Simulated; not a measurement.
# TlOs3, PBEsol with spin-orbit coupling: a self-consistent calculation at fixed positions

Program: an electronic-structure code (development build), plane waves with its own PAW datasets. The cell is a known structure type with other elements put in, then strained and with its atoms displaced. It was generated, and needn't be a real material.

## Input

Lengths are in Å, energies in eV and positions fractional. Keys for the starting density, mixing and convergence are left out.

```yaml
crystal:
  lattice:
    - [4.047805, 0.028946, 0.041945]
    - [0.028946, 4.075198, 0.013554]
    - [0.041945, 0.013554, 3.992296]
  atoms:
    - { symbol: Tl, position: [0.958508, 0.002365, 0.037124] }
    - { symbol: Os, position: [0.980485, 0.483037, 0.486272] }
    - { symbol: Os, position: [0.509185, 0.979674, 0.532389] }
    - { symbol: Os, position: [0.513497, 0.542581, 0.021667] }
kpoints:
  mp_grid: { grid: [5, 5, 5], shift: [0.5, 0.0, 0.5] }
magnetization:
  noncollinear: true
  spin_orbit: true
scf:
  occupations: { method: fermi_dirac }
hamiltonian:
  pseudopotentials: { kind: paw_fr }
  xc: pbesol
basis:
  ecutwfc: 420
```

## Result

- Free energy: -45165.1066 eV per cell, -11291.2766 eV per atom (its zero depends on the PAW datasets)
- Energy extrapolated to zero smearing: -45165.0140 eV per cell
- Valence electrons: 61
- k-points at the start of the run: 63
- Spin: spinor wavefunctions, with every site's spin moment under 0.01 μB

Electrons near each atom are the smooth valence density's integral over a sphere (radii in Å: Tl 1.40, Os 1.40). The spheres may overlap, only waves up to 11 Å⁻¹ are summed, and the values aren't ionic charges.

| Atom | Electrons |
|---|---|
| Tl 1 | 11.78 |
| Os 2 | 14.81 |
| Os 3 | 14.84 |
| Os 4 | 14.86 |

Long-wave Fourier components of the smooth valence density, as its integral over the cell times exp(-iG·r), in electrons:

| h k l | d, Å | Re | Im |
|---|---|---|---|
| 0 1 0 | 4.075 | -2.24 | 3.19 |
| 1 0 0 | 4.047 | -2.93 | 5.38 |
| 0 0 1 | 3.992 | -2.67 | -2.28 |
| 1 1 0 | 2.892 | -2.58 | -4.05 |
| 1 0 1 | 2.872 | -1.96 | -1.98 |
| 0 1 1 | 2.861 | -1.70 | 4.11 |
| 1 -1 0 | 2.851 | -2.28 | 4.81 |
| 0 1 -1 | 2.842 | -1.65 | -0.10 |
| 1 0 -1 | 2.813 | -2.85 | 3.53 |
| 1 1 1 | 2.364 | 23.9 | -1.91 |
| 1 -1 1 | 2.331 | 24.1 | -1.30 |
| 1 1 -1 | 2.321 | 23.4 | 3.51 |
| 1 -1 -1 | 2.309 | 23.3 | 4.04 |
| 0 2 0 | 2.037 | 18.6 | -0.32 |

This state isn't known to be the ground state.
